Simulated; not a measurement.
# SmBa2SbO6, PBE: a self-consistent calculation at fixed positions

Program: an electronic-structure code (development build), plane waves with its own PAW datasets. The cell matches entry 1535910 of the Crystallography Open Database, at 1.043 times its volume per atom.

## Input

Lengths are in Å, energies in eV and positions fractional. Keys for the starting density, mixing and convergence are left out.

```yaml
crystal:
  lattice:
    - [0.0, 4.31189044, 4.31189044]
    - [4.31189044, 0.0, 4.31189044]
    - [4.31189044, 4.31189044, 0.0]
  atoms:
    - { symbol: Sm, position: [0.5, 0.5, 0.5] }
    - { symbol: Ba, position: [0.25, 0.25, 0.25] }
    - { symbol: Ba, position: [0.75, 0.75, 0.75] }
    - { symbol: Sb, position: [0.0, 0.0, 0.0] }
    - { symbol: O, position: [0.765, 0.235, 0.235] }
    - { symbol: O, position: [0.235, 0.765, 0.235] }
    - { symbol: O, position: [0.235, 0.765, 0.765] }
    - { symbol: O, position: [0.765, 0.235, 0.765] }
    - { symbol: O, position: [0.235, 0.235, 0.765] }
    - { symbol: O, position: [0.765, 0.765, 0.235] }
kpoints:
  mp_grid: { grid: [4, 4, 4], shift: [0.0, 0.0, 0.0] }
magnetization:
  spin_polarized: true
scf:
  occupations: { method: fermi_dirac }
hamiltonian:
  pseudopotentials: { kind: paw }
  xc: pbe
basis:
  ecutwfc: 420
```

## Result

- Free energy: -30043.0322 eV per cell, -3004.3032 eV per atom (its zero depends on the PAW datasets)
- Energy extrapolated to zero smearing: -30042.9696 eV per cell
- Valence electrons: 87
- k-points at the start of the run: 36 (the crystal's symmetry wasn't imposed)
- Spin: collinear
- Total spin moment of the cell: about 5.0 μB

Electrons near each atom are the smooth valence density's integral over a sphere (radii in Å: Sm 1.40, Ba 1.40, Sb 1.40, O 0.95). The spheres may overlap, only waves up to 11 Å⁻¹ are summed, and the values aren't ionic charges. The spin moments are the program's own, from other spheres that don't overlap.

| Atom | Electrons | Spin moment, μB |
|---|---|---|
| Sm 1 | 13.87 | 4.89 |
| Ba 2 | 7.33 | 0.00 |
| Ba 3 | 7.33 | 0.00 |
| Sb 4 | 13.73 | 0.00 |
| O 5 | 5.68 | -0.03 |
| O 6 | 5.68 | -0.02 |
| O 7 | 5.68 | -0.03 |
| O 8 | 5.68 | -0.02 |
| O 9 | 5.68 | -0.02 |
| O 10 | 5.68 | -0.02 |

Long-wave Fourier components of the smooth valence density, as its integral over the cell times exp(-iG·r), in electrons:

| h k l | d, Å | Re | Im |
|---|---|---|---|
| 0 0 1 | 4.979 | 2.58 | 0.00 |
| 0 1 0 | 4.979 | 2.58 | 0.00 |
| 1 0 0 | 4.979 | 2.58 | 0.00 |
| 1 1 1 | 4.979 | 2.58 | 0.00 |
| 0 1 1 | 4.312 | 22.0 | 0.00 |
| 1 0 1 | 4.312 | 22.0 | 0.00 |
| 1 1 0 | 4.312 | 22.0 | 0.00 |
| 0 1 -1 | 3.049 | 15.8 | 0.00 |
| 1 0 -1 | 3.049 | 15.8 | 0.00 |
| 1 1 2 | 3.049 | 15.8 | 0.00 |
| 1 2 1 | 3.049 | 15.8 | 0.00 |
| 1 -1 0 | 3.049 | 15.8 | 0.00 |
| 2 1 1 | 3.049 | 15.8 | 0.00 |
| 0 1 2 | 2.600 | -0.47 | 0.00 |

This state isn't known to be the ground state. An open f shell has many self-consistent states, and a run often ends in a higher one.
